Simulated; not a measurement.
# Pt3In3Pr3, r2SCAN: a self-consistent calculation at fixed positions

Program: an electronic-structure code (development build), plane waves with its own PAW datasets. The cell is a known structure type with other elements put in, at an estimated volume. It was generated, and needn't be a real material.

## Input

Lengths are in Å, energies in eV and positions fractional. Keys for the starting density, mixing and convergence are left out.

```yaml
crystal:
  lattice:
    - [3.81458517, 6.60705495, 0.0]
    - [-3.81458517, 6.60705495, 0.0]
    - [0.0, 0.0, 3.94605357]
  atoms:
    - { symbol: Pt, position: [0.0, 0.0, 0.5] }
    - { symbol: In, position: [0.245, 0.755, 0.0] }
    - { symbol: In, position: [0.755, 0.0, 0.0] }
    - { symbol: In, position: [0.0, 0.245, 0.0] }
    - { symbol: Pr, position: [0.585, 0.415, 0.5] }
    - { symbol: Pr, position: [0.415, 0.0, 0.5] }
    - { symbol: Pr, position: [0.0, 0.585, 0.5] }
    - { symbol: Pt, position: [0.3333, 0.3334, 0.0] }
    - { symbol: Pt, position: [0.6667, 0.6666, 0.0] }
kpoints:
  mp_grid: { grid: [3, 3, 5], shift: [0.0, 0.0, 0.0] }
magnetization:
  spin_polarized: false
scf:
  occupations: { method: fermi_dirac }
  lower_state_search: standard
hamiltonian:
  pseudopotentials: { kind: paw }
  xc: r2scan
basis:
  ecutwfc: 500
```

## Result

- Free energy: -75297.6508 eV per cell, -8366.4056 eV per atom (its zero depends on the PAW datasets)
- Energy extrapolated to zero smearing: -75297.1863 eV per cell
- Valence electrons: 132
- k-points at the start of the run: 23 (the crystal's symmetry wasn't imposed)
- Spin: not polarised

Electrons near each atom are the smooth valence density's integral over a sphere (radii in Å: Pt 1.40, In 1.40, Pr 1.40). The spheres may overlap, only waves up to 11 Å⁻¹ are summed, and the values aren't ionic charges.

| Atom | Electrons |
|---|---|
| Pt 1 | 17.19 |
| In 2 | 11.64 |
| In 3 | 11.64 |
| In 4 | 11.64 |
| Pr 5 | 10.43 |
| Pr 6 | 10.43 |
| Pr 7 | 10.43 |
| Pt 8 | 17.08 |
| Pt 9 | 17.08 |

Long-wave Fourier components of the smooth valence density, as its integral over the cell times exp(-iG·r), in electrons:

| h k l | d, Å | Re | Im |
|---|---|---|---|
| 0 1 0 | 6.607 | 4.45 | 0.00 |
| 1 0 0 | 6.607 | 4.46 | 0.00 |
| 1 1 0 | 6.607 | 4.46 | 0.00 |
| 0 0 1 | 3.946 | 18.3 | 0.00 |
| 1 -1 0 | 3.815 | 21.6 | 3.53 |
| 1 2 0 | 3.815 | 21.6 | 3.53 |
| 2 1 0 | 3.815 | 21.6 | -3.54 |
| 0 1 1 | 3.388 | -10.7 | 0.01 |
| 0 1 -1 | 3.388 | -10.7 | -0.01 |
| 1 0 1 | 3.388 | -10.7 | 0.00 |
| 1 0 -1 | 3.388 | -10.7 | 0.00 |
| 1 1 1 | 3.388 | -10.7 | 0.00 |
| 1 1 -1 | 3.388 | -10.7 | 0.00 |
| 0 2 0 | 3.304 | 4.26 | 0.00 |

This state isn't known to be the ground state.
